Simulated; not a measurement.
# O4F4In4, r2SCAN: a self-consistent calculation at fixed positions

Program: an electronic-structure code (development build), plane waves with its own PAW datasets. The cell is strained, with displaced atoms. It was generated, and needn't be a real material.

## Input

Lengths are in Å, energies in eV and positions fractional. Keys for the starting density, mixing and convergence are left out.

```yaml
crystal:
  lattice:
    - [-4.13123, -0.128255, 3.580151]
    - [4.101202, 0.180813, 3.544505]
    - [0.173364, 5.091786, 3.600357]
  atoms:
    - { symbol: O, position: [0.763919, 0.999022, 0.517006] }
    - { symbol: O, position: [0.051685, 0.286288, 0.92715] }
    - { symbol: O, position: [0.28822, 0.005313, 0.457224] }
    - { symbol: O, position: [0.983676, 0.68621, 0.045989] }
    - { symbol: F, position: [0.483132, 0.506018, 0.974171] }
    - { symbol: F, position: [0.018207, 0.476796, 0.529068] }
    - { symbol: F, position: [0.491896, 0.478622, 0.496088] }
    - { symbol: F, position: [0.512784, 0.987735, 0.010489] }
    - { symbol: In, position: [0.673079, 0.292135, 0.259327] }
    - { symbol: In, position: [0.10101, 0.935446, 0.234545] }
    - { symbol: In, position: [0.340789, 0.682133, 0.732296] }
    - { symbol: In, position: [0.926525, 0.085426, 0.728785] }
kpoints:
  mp_grid: { grid: [4, 4, 4], shift: [0.0, 0.0, 0.0] }
magnetization:
  spin_polarized: false
scf:
  occupations: { method: gaussian, width: 0.0102 }
  lower_state_search: "off"
hamiltonian:
  pseudopotentials: { kind: paw }
  xc: r2scan
basis:
  ecutwfc: 500
```

## Result

- Free energy: -27963.6179 eV per cell, -2330.3015 eV per atom (its zero depends on the PAW datasets)
- Energy extrapolated to zero smearing: -27963.6179 eV per cell
- Valence electrons: 104
- k-points at the start of the run: 36
- Spin: not polarised

Electrons near each atom are the smooth valence density's integral over a sphere (radii in Å: O 0.95, F 0.96, In 1.40). The spheres may overlap, only waves up to 11 Å⁻¹ are summed, and the values aren't ionic charges.

| Atom | Electrons |
|---|---|
| O 1 | 5.84 |
| O 2 | 5.76 |
| O 3 | 5.83 |
| O 4 | 5.69 |
| F 5 | 6.81 |
| F 6 | 6.86 |
| F 7 | 6.75 |
| F 8 | 6.76 |
| In 9 | 11.76 |
| In 10 | 11.44 |
| In 11 | 11.97 |
| In 12 | 11.93 |

Long-wave Fourier components of the smooth valence density, as its integral over the cell times exp(-iG·r), in electrons:

| h k l | d, Å | Re | Im |
|---|---|---|---|
| 0 0 1 | 5.054 | -2.59 | 1.55 |
| 0 1 1 | 4.856 | -6.61 | -2.06 |
| 1 0 0 | 4.844 | 3.92 | -3.33 |
| 1 0 1 | 4.695 | 4.66 | 0.80 |
| 0 1 0 | 4.620 | 5.57 | -3.17 |
| 1 -1 0 | 4.107 | -3.49 | 4.55 |
| 1 1 1 | 3.562 | -2.55 | -0.18 |
| 1 -1 -1 | 3.311 | 31.3 | -4.49 |
| 1 -1 1 | 3.077 | -29.9 | 1.28 |
| 0 1 2 | 2.933 | -4.40 | -0.71 |
| 1 1 2 | 2.933 | -25.1 | 3.65 |
| 1 0 -1 | 2.909 | -5.91 | -2.50 |
| 1 1 0 | 2.891 | 23.3 | -0.23 |
| 1 0 2 | 2.813 | -7.30 | -5.33 |

This state isn't known to be the ground state.
